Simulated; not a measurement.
# Sc4Pt6Si4, PBEsol: a self-consistent calculation at fixed positions

Program: an electronic-structure code (development build), plane waves with its own PAW datasets. The cell is strained, with displaced atoms. It was generated, and needn't be a real material.

## Input

Lengths are in Å, energies in eV and positions fractional. Keys for the starting density, mixing and convergence are left out.

```yaml
crystal:
  lattice:
    - [6.308031, 0.006949, -0.025742]
    - [0.009501, 8.611889, -0.004909]
    - [-0.01635, -0.002281, 3.99253]
  atoms:
    - { symbol: Sc, position: [0.396911, 0.165641, 0.99609] }
    - { symbol: Sc, position: [0.610546, 0.828879, 0.004415] }
    - { symbol: Sc, position: [0.88919, 0.328599, 0.011497] }
    - { symbol: Sc, position: [0.108498, 0.670291, 0.010805] }
    - { symbol: Pt, position: [0.18738, 0.409721, 0.503474] }
    - { symbol: Pt, position: [0.809994, 0.584429, 0.497781] }
    - { symbol: Pt, position: [0.687191, 0.081595, 0.49588] }
    - { symbol: Pt, position: [0.308789, 0.909226, 0.499252] }
    - { symbol: Pt, position: [0.990654, 0.997906, 0.988973] }
    - { symbol: Pt, position: [0.491824, 0.503088, 0.009182] }
    - { symbol: Si, position: [0.069562, 0.147537, 0.501221] }
    - { symbol: Si, position: [0.925863, 0.853224, 0.495185] }
    - { symbol: Si, position: [0.566149, 0.356277, 0.486451] }
    - { symbol: Si, position: [0.427885, 0.658319, 0.48969] }
kpoints:
  mp_grid: { grid: [3, 2, 5], shift: [0.0, 0.5, 0.5] }
magnetization:
  spin_polarized: false
scf:
  occupations: { method: fermi_dirac, width: 0.0312 }
  lower_state_search: "off"
hamiltonian:
  pseudopotentials: { kind: paw }
  xc: pbesol
basis:
  ecutwfc: 420
```

## Result

- Free energy: -85251.4578 eV per cell, -6089.3898 eV per atom (its zero depends on the PAW datasets)
- Energy extrapolated to zero smearing: -85251.4509 eV per cell
- Valence electrons: 168
- k-points at the start of the run: 15
- Spin: not polarised

Electrons near each atom are the smooth valence density's integral over a sphere (radii in Å: Sc 1.40, Pt 1.40, Si 1.40). The spheres may overlap, only waves up to 11 Å⁻¹ are summed, and the values aren't ionic charges.

| Atom | Electrons |
|---|---|
| Sc 1 | 9.66 |
| Sc 2 | 9.72 |
| Sc 3 | 9.67 |
| Sc 4 | 9.68 |
| Pt 5 | 17.22 |
| Pt 6 | 17.22 |
| Pt 7 | 17.24 |
| Pt 8 | 17.28 |
| Pt 9 | 17.43 |
| Pt 10 | 17.40 |
| Si 11 | 4.06 |
| Si 12 | 4.14 |
| Si 13 | 4.07 |
| Si 14 | 4.13 |

Long-wave Fourier components of the smooth valence density, as its integral over the cell times exp(-iG·r), in electrons:

| h k l | d, Å | Re | Im |
|---|---|---|---|
| 0 1 0 | 8.612 | 0.52 | 1.17 |
| 1 0 0 | 6.308 | -0.16 | 0.50 |
| 1 1 0 | 5.094 | 3.01 | 1.15 |
| 1 -1 0 | 5.083 | 2.79 | 2.05 |
| 0 2 0 | 4.306 | 33.6 | 0.84 |
| 0 0 1 | 3.992 | -3.54 | -1.63 |
| 0 1 -1 | 3.624 | -0.41 | -1.60 |
| 0 1 1 | 3.621 | 0.49 | 2.02 |
| 1 2 0 | 3.560 | 22.8 | 2.97 |
| 1 -2 0 | 3.553 | -23.1 | 0.36 |
| 1 0 -1 | 3.386 | -1.09 | -0.67 |
| 1 0 1 | 3.361 | 0.58 | 1.61 |
| 2 0 0 | 3.154 | -1.42 | 1.82 |
| 1 1 -1 | 3.154 | 25.2 | 2.01 |

This state isn't known to be the ground state.
